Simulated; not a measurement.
# F6PdHg2, PBE: a self-consistent calculation at fixed positions

Program: an electronic-structure code (development build), plane waves with its own PAW datasets. The cell is a known structure type with other elements put in, at an estimated volume. It was generated, and needn't be a real material.

## Input

Lengths are in Å, energies in eV and positions fractional. Keys for the starting density, mixing and convergence are left out.

```yaml
crystal:
  lattice:
    - [0.0, 4.127494, 4.127494]
    - [4.127494, 0.0, 4.127494]
    - [4.127494, 4.127494, 0.0]
  atoms:
    - { symbol: F, position: [0.79, 0.21, 0.21] }
    - { symbol: F, position: [0.21, 0.79, 0.21] }
    - { symbol: F, position: [0.21, 0.79, 0.79] }
    - { symbol: F, position: [0.79, 0.21, 0.79] }
    - { symbol: F, position: [0.21, 0.21, 0.79] }
    - { symbol: F, position: [0.79, 0.79, 0.21] }
    - { symbol: Pd, position: [0.0, 0.0, 0.0] }
    - { symbol: Hg, position: [0.25, 0.25, 0.25] }
    - { symbol: Hg, position: [0.75, 0.75, 0.75] }
kpoints:
  mp_grid: { grid: [4, 4, 4], shift: [0.0, 0.0, 0.0] }
magnetization:
  spin_polarized: false
scf:
  occupations: { method: fermi_dirac, width: 0.044 }
  lower_state_search: "off"
hamiltonian:
  pseudopotentials: { kind: paw }
  xc: pbe
basis:
  ecutwfc: 420
```

## Result

- Free energy: -39439.8466 eV per cell, -4382.2052 eV per atom (its zero depends on the PAW datasets)
- Energy extrapolated to zero smearing: -39439.8369 eV per cell
- Valence electrons: 100
- k-points at the start of the run: 8
- Spin: not polarised

Electrons near each atom are the smooth valence density's integral over a sphere (radii in Å: F 0.96, Pd 1.40, Hg 1.40). The spheres may overlap, only waves up to 11 Å⁻¹ are summed, and the values aren't ionic charges.

| Atom | Electrons |
|---|---|
| F 1 | 6.80 |
| F 2 | 6.80 |
| F 3 | 6.80 |
| F 4 | 6.80 |
| F 5 | 6.80 |
| F 6 | 6.80 |
| Pd 7 | 20.84 |
| Hg 8 | 18.31 |
| Hg 9 | 18.31 |

Long-wave Fourier components of the smooth valence density, as its integral over the cell times exp(-iG·r), in electrons:

| h k l | d, Å | Re | Im |
|---|---|---|---|
| 0 0 1 | 4.766 | 24.0 | 0.00 |
| 0 1 0 | 4.766 | 24.0 | 0.00 |
| 1 0 0 | 4.766 | 24.0 | 0.00 |
| 1 1 1 | 4.766 | 24.0 | 0.00 |
| 0 1 1 | 4.128 | -3.07 | 0.00 |
| 1 0 1 | 4.128 | -3.07 | 0.00 |
| 1 1 0 | 4.128 | -3.07 | 0.00 |
| 0 1 -1 | 2.919 | 27.4 | 0.00 |
| 1 0 -1 | 2.919 | 27.4 | 0.00 |
| 1 1 2 | 2.919 | 27.4 | 0.00 |
| 1 -1 0 | 2.919 | 27.4 | 0.00 |
| 1 2 1 | 2.919 | 27.4 | 0.00 |
| 2 1 1 | 2.919 | 27.4 | 0.00 |
| 0 1 2 | 2.489 | 7.79 | 0.00 |

This state isn't known to be the ground state.
